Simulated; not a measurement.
# Ge4S4, r2SCAN: a self-consistent calculation at fixed positions

Program: an electronic-structure code (development build), plane waves with its own PAW datasets. The cell matches entry 2107064 of the Crystallography Open Database, at 0.974 times its volume per atom.

## Input

Lengths are in Å, energies in eV and positions fractional. Keys for the starting density, mixing and convergence are left out.

```yaml
crystal:
  lattice:
    - [10.37916388, 0.0, 0.0]
    - [0.0, 3.60941124, 0.0]
    - [0.0, 0.0, 4.25971988]
  atoms:
    - { symbol: Ge, position: [0.622, 0.25, 0.373] }
    - { symbol: Ge, position: [0.878, 0.75, 0.873] }
    - { symbol: Ge, position: [0.122, 0.25, 0.127] }
    - { symbol: Ge, position: [0.378, 0.75, 0.627] }
    - { symbol: S, position: [0.8491, 0.25, 0.5011] }
    - { symbol: S, position: [0.6509, 0.75, 0.0011] }
    - { symbol: S, position: [0.3491, 0.25, 0.9989] }
    - { symbol: S, position: [0.1509, 0.75, 0.4989] }
kpoints:
  mp_grid: { grid: [2, 5, 4], shift: [0.5, 0.0, 0.0] }
magnetization:
  spin_polarized: false
scf:
  occupations: { method: fermi_dirac }
  lower_state_search: "off"
hamiltonian:
  pseudopotentials: { kind: paw }
  xc: r2scan
basis:
  ecutwfc: 500
```

## Result

- Free energy: -20836.8501 eV per cell, -2604.6063 eV per atom (its zero depends on the PAW datasets)
- Energy extrapolated to zero smearing: -20836.8500 eV per cell
- Valence electrons: 80
- k-points at the start of the run: 9
- Spin: not polarised

Electrons near each atom are the smooth valence density's integral over a sphere (radii in Å: Ge 1.40, S 1.32). The spheres may overlap, only waves up to 11 Å⁻¹ are summed, and the values aren't ionic charges.

| Atom | Electrons |
|---|---|
| Ge 1 | 12.78 |
| Ge 2 | 12.78 |
| Ge 3 | 12.78 |
| Ge 4 | 12.78 |
| S 5 | 5.40 |
| S 6 | 5.40 |
| S 7 | 5.40 |
| S 8 | 5.40 |

Long-wave Fourier components of the smooth valence density, as its integral over the cell times exp(-iG·r), in electrons:

| h k l | d, Å | Re | Im |
|---|---|---|---|
| 2 0 0 | 5.190 | -3.83 | 0.00 |
| 1 0 1 | 3.941 | 13.5 | 0.00 |
| 1 0 -1 | 3.941 | 13.5 | 0.00 |
| 2 0 1 | 3.293 | -28.8 | 0.00 |
| 2 0 -1 | 3.293 | 28.8 | 0.00 |
| 2 1 0 | 2.963 | -28.4 | 0.00 |
| 2 -1 0 | 2.963 | 28.4 | 0.00 |
| 0 1 1 | 2.754 | -25.9 | 0.00 |
| 0 1 -1 | 2.754 | 25.9 | 0.00 |
| 3 0 1 | 2.686 | -8.43 | 0.00 |
| 3 0 -1 | 2.686 | -8.43 | 0.00 |
| 1 1 1 | 2.662 | -24.2 | 0.00 |
| 1 1 -1 | 2.662 | -24.2 | 0.00 |
| 1 -1 1 | 2.662 | 24.2 | 0.00 |

This state isn't known to be the ground state.
